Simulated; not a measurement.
# VCl2, HSE06: a self-consistent calculation at fixed positions

Program: an electronic-structure code (development build), plane waves with its own PAW datasets. The cell is a known structure type with other elements put in, at an estimated volume. It was generated, and needn't be a real material.

## Input

Lengths are in Å, energies in eV and positions fractional. Keys for the starting density, mixing and convergence are left out.

```yaml
crystal:
  lattice:
    - [3.668543, 0.0, 0.0]
    - [-1.834272, 3.177054, 0.0]
    - [-1.834272, 1.059018, 5.545694]
  atoms:
    - { symbol: V, position: [0.0, 0.0, 0.0], spin: 2.0 }
    - { symbol: Cl, position: [0.25, 0.75, 0.75], spin: 0.0 }
    - { symbol: Cl, position: [0.75, 0.25, 0.25], spin: 0.0 }
kpoints:
  mp_grid: { grid: [6, 6, 3], shift: [0, 0, 0] }
magnetization:
  spin_polarized: true
scf:
  occupations: { method: fermi_dirac }
hamiltonian:
  pseudopotentials: { kind: paw }
  xc: hse06
basis:
  ecutwfc: 420
```

## Result

- Free energy: -5076.5595 eV per cell, -1692.1865 eV per atom (its zero depends on the PAW datasets)
- Energy extrapolated to zero smearing: -5076.5595 eV per cell
- Valence electrons: 27
- k-points at the start of the run: 34
- Spin: collinear
- Total spin moment of the cell: about 3.0 μB

Electrons near each atom are the smooth valence density's integral over a sphere (radii in Å: V 1.40, Cl 1.28). The spheres may overlap, only waves up to 11 Å⁻¹ are summed, and the values aren't ionic charges. The spin moments are the program's own, from other spheres that don't overlap.

| Atom | Electrons | Spin moment, μB |
|---|---|---|
| V 1 | 11.86 | 2.55 |
| Cl 2 | 6.29 | 0.00 |
| Cl 3 | 6.29 | 0.00 |

Long-wave Fourier components of the smooth valence density, as the integral over the cell of the density times exp(-iG·r), in electrons:

| h k l | d, Å | Re | Im |
|---|---|---|---|
| 0 0 1 | 5.546 | 11.0 | 0.00 |
| 0 1 0 | 3.121 | 8.54 | 0.00 |
| 1 0 0 | 3.121 | 8.54 | 0.00 |
| 1 -1 -1 | 3.121 | 8.54 | 0.00 |
| 0 1 1 | 2.968 | 1.36 | 0.00 |
| 1 0 -1 | 2.968 | 1.36 | 0.00 |
| 1 -1 0 | 2.968 | 1.36 | 0.00 |
| 0 0 2 | 2.773 | 1.74 | 0.00 |
| 0 1 -1 | 2.525 | 12.6 | 0.00 |
| 1 0 1 | 2.525 | 12.6 | 0.00 |
| 1 -1 -2 | 2.525 | 12.6 | 0.00 |
| 0 1 2 | 2.298 | 6.66 | 0.00 |
| 1 0 -2 | 2.298 | 6.66 | 0.00 |
| 1 -1 1 | 2.298 | 6.66 | 0.00 |

This state isn't known to be the ground state.
